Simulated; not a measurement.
# PtTe2Cl6, BLYP: a self-consistent calculation at fixed positions

Program: an electronic-structure code (development build), plane waves with its own PAW datasets. The cell is a known structure type with other elements put in, at an estimated volume. It was generated, and needn't be a real material.

## Input

Lengths are in Å, energies in eV and positions fractional. Keys for the starting density, mixing and convergence are left out.

```yaml
crystal:
  lattice:
    - [0.0, 5.010512, 5.010512]
    - [5.010512, 0.0, 5.010512]
    - [5.010512, 5.010512, 0.0]
  atoms:
    - { symbol: Pt, position: [0.0, 0.0, 0.0] }
    - { symbol: Te, position: [0.25, 0.25, 0.25] }
    - { symbol: Te, position: [0.75, 0.75, 0.75] }
    - { symbol: Cl, position: [0.76, 0.24, 0.24] }
    - { symbol: Cl, position: [0.24, 0.76, 0.24] }
    - { symbol: Cl, position: [0.24, 0.76, 0.76] }
    - { symbol: Cl, position: [0.76, 0.24, 0.76] }
    - { symbol: Cl, position: [0.24, 0.24, 0.76] }
    - { symbol: Cl, position: [0.76, 0.76, 0.24] }
kpoints:
  mp_grid: { grid: [3, 3, 3], shift: [0.0, 0.0, 0.0] }
magnetization:
  spin_polarized: false
scf:
  occupations: { method: fermi_dirac }
  lower_state_search: "off"
hamiltonian:
  pseudopotentials: { kind: paw }
  xc: blyp
basis:
  ecutwfc: 420
```

## Result

- Free energy: -33050.9264 eV per cell, -3672.3252 eV per atom (its zero depends on the PAW datasets)
- Energy extrapolated to zero smearing: -33050.7659 eV per cell
- Valence electrons: 92
- k-points at the start of the run: 4
- Spin: not polarised

Electrons near each atom are the smooth valence density's integral over a sphere (radii in Å: Pt 1.40, Te 1.40, Cl 1.28). The spheres may overlap, only waves up to 11 Å⁻¹ are summed, and the values aren't ionic charges.

| Atom | Electrons |
|---|---|
| Pt 1 | 16.88 |
| Te 2 | 13.71 |
| Te 3 | 13.71 |
| Cl 4 | 6.11 |
| Cl 5 | 6.11 |
| Cl 6 | 6.11 |
| Cl 7 | 6.11 |
| Cl 8 | 6.11 |
| Cl 9 | 6.11 |

Long-wave Fourier components of the smooth valence density, as its integral over the cell times exp(-iG·r), in electrons:

| h k l | d, Å | Re | Im |
|---|---|---|---|
| 0 0 1 | 5.786 | 17.5 | 0.00 |
| 0 1 0 | 5.786 | 17.5 | 0.00 |
| 1 0 0 | 5.786 | 17.5 | 0.00 |
| 1 1 1 | 5.786 | 17.5 | 0.00 |
| 0 1 1 | 5.011 | 0.03 | 0.00 |
| 1 0 1 | 5.011 | 0.03 | 0.00 |
| 1 1 0 | 5.011 | 0.03 | 0.00 |
| 0 1 -1 | 3.543 | 24.8 | 0.00 |
| 1 0 -1 | 3.543 | 24.8 | 0.00 |
| 1 1 2 | 3.543 | 24.8 | 0.00 |
| 1 2 1 | 3.543 | 24.8 | 0.00 |
| 1 -1 0 | 3.543 | 24.8 | 0.00 |
| 2 1 1 | 3.543 | 24.8 | 0.00 |
| 0 1 2 | 3.022 | 10.3 | 0.00 |

This state isn't known to be the ground state.
